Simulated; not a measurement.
# Ir2Mn6N2Be2Li2P2, PBE: a self-consistent calculation at fixed positions

Program: an electronic-structure code (development build), plane waves with its own PAW datasets. The cell is a stack of two films. It was generated, and needn't be a real material.

## Input

Lengths are in Å, energies in eV and positions fractional. Keys for the starting density, mixing and convergence are left out.

```yaml
crystal:
  lattice:
    - [3.843317, 0.011158, 0.02648]
    - [-0.017138, -5.828244, -0.051537]
    - [0.069717, 0.088341, 10.076411]
  atoms:
    - { symbol: Ir, position: [0.471872, 0.967381, 0.219073] }
    - { symbol: Ir, position: [0.528966, 0.434389, 0.509895] }
    - { symbol: Mn, position: [0.991487, 0.181958, 0.064682] }
    - { symbol: Mn, position: [0.048899, 0.704604, 0.325029] }
    - { symbol: Mn, position: [0.535378, 0.444065, 0.201889] }
    - { symbol: Mn, position: [0.455282, 0.9417, 0.485897] }
    - { symbol: Mn, position: [0.953192, 0.713033, 0.078483] }
    - { symbol: Mn, position: [0.008408, 0.177011, 0.338507] }
    - { symbol: "N", position: [0.993205, 0.449124, 0.189738] }
    - { symbol: "N", position: [0.984131, 0.967139, 0.487127] }
    - { symbol: Be, position: [0.792383, 0.534621, 0.702839] }
    - { symbol: Be, position: [0.191537, 0.494846, 0.887288] }
    - { symbol: Li, position: [0.32304, 0.236711, 0.697956] }
    - { symbol: Li, position: [0.847075, 0.874669, 0.882548] }
    - { symbol: P, position: [0.273857, 0.737586, 0.685869] }
    - { symbol: P, position: [0.735087, 0.319997, 0.885866] }
kpoints:
  mp_grid: { grid: [5, 3, 2], shift: [0.0, 0.0, 0.0] }
magnetization:
  spin_polarized: false
scf:
  occupations: { method: fermi_dirac }
  lower_state_search: "off"
hamiltonian:
  pseudopotentials: { kind: paw }
  xc: pbe
basis:
  ecutwfc: 420
```

## Result

- Free energy: -50133.3170 eV per cell, -3133.3323 eV per atom (its zero depends on the PAW datasets)
- Energy extrapolated to zero smearing: -50132.9699 eV per cell
- Valence electrons: 154
- k-points at the start of the run: 16
- Spin: not polarised

Electrons near each atom are the smooth valence density's integral over a sphere (radii in Å: Ir 1.40, Mn 1.40, N 1.02, Be 1.31, Li 1.40, P 1.39). The spheres may overlap, only waves up to 11 Å⁻¹ are summed, and the values aren't ionic charges.

| Atom | Electrons |
|---|---|
| Ir 1 | 15.88 |
| Ir 2 | 15.70 |
| Mn 3 | 14.70 |
| Mn 4 | 14.66 |
| Mn 5 | 15.05 |
| Mn 6 | 14.99 |
| Mn 7 | 14.66 |
| Mn 8 | 14.77 |
| N 9 | 5.12 |
| N 10 | 4.83 |
| Be 11 | 2.19 |
| Be 12 | 2.07 |
| Li 13 | 3.01 |
| Li 14 | 2.90 |
| P 15 | 4.51 |
| P 16 | 4.77 |

Long-wave Fourier components of the smooth valence density, as its integral over the cell times exp(-iG·r), in electrons:

| h k l | d, Å | Re | Im |
|---|---|---|---|
| 0 0 1 | 10.075 | -10.7 | -57.8 |
| 0 1 0 | 5.827 | 2.84 | -1.58 |
| 0 1 -1 | 5.083 | -5.86 | 2.28 |
| 0 0 2 | 5.037 | 2.53 | -10.2 |
| 0 1 1 | 5.006 | -5.08 | -6.70 |
| 0 1 -2 | 3.844 | 6.47 | -10.5 |
| 1 0 0 | 3.843 | 7.33 | -0.22 |
| 0 1 2 | 3.778 | 6.57 | 7.47 |
| 1 0 1 | 3.607 | 24.3 | -0.64 |
| 1 0 -1 | 3.574 | 25.5 | 21.2 |
| 0 0 3 | 3.358 | -14.7 | -3.13 |
| 1 -1 0 | 3.217 | -0.01 | -11.7 |
| 1 1 0 | 3.200 | 8.13 | -4.36 |
| 1 -1 1 | 3.083 | -1.63 | 7.63 |

This state isn't known to be the ground state.
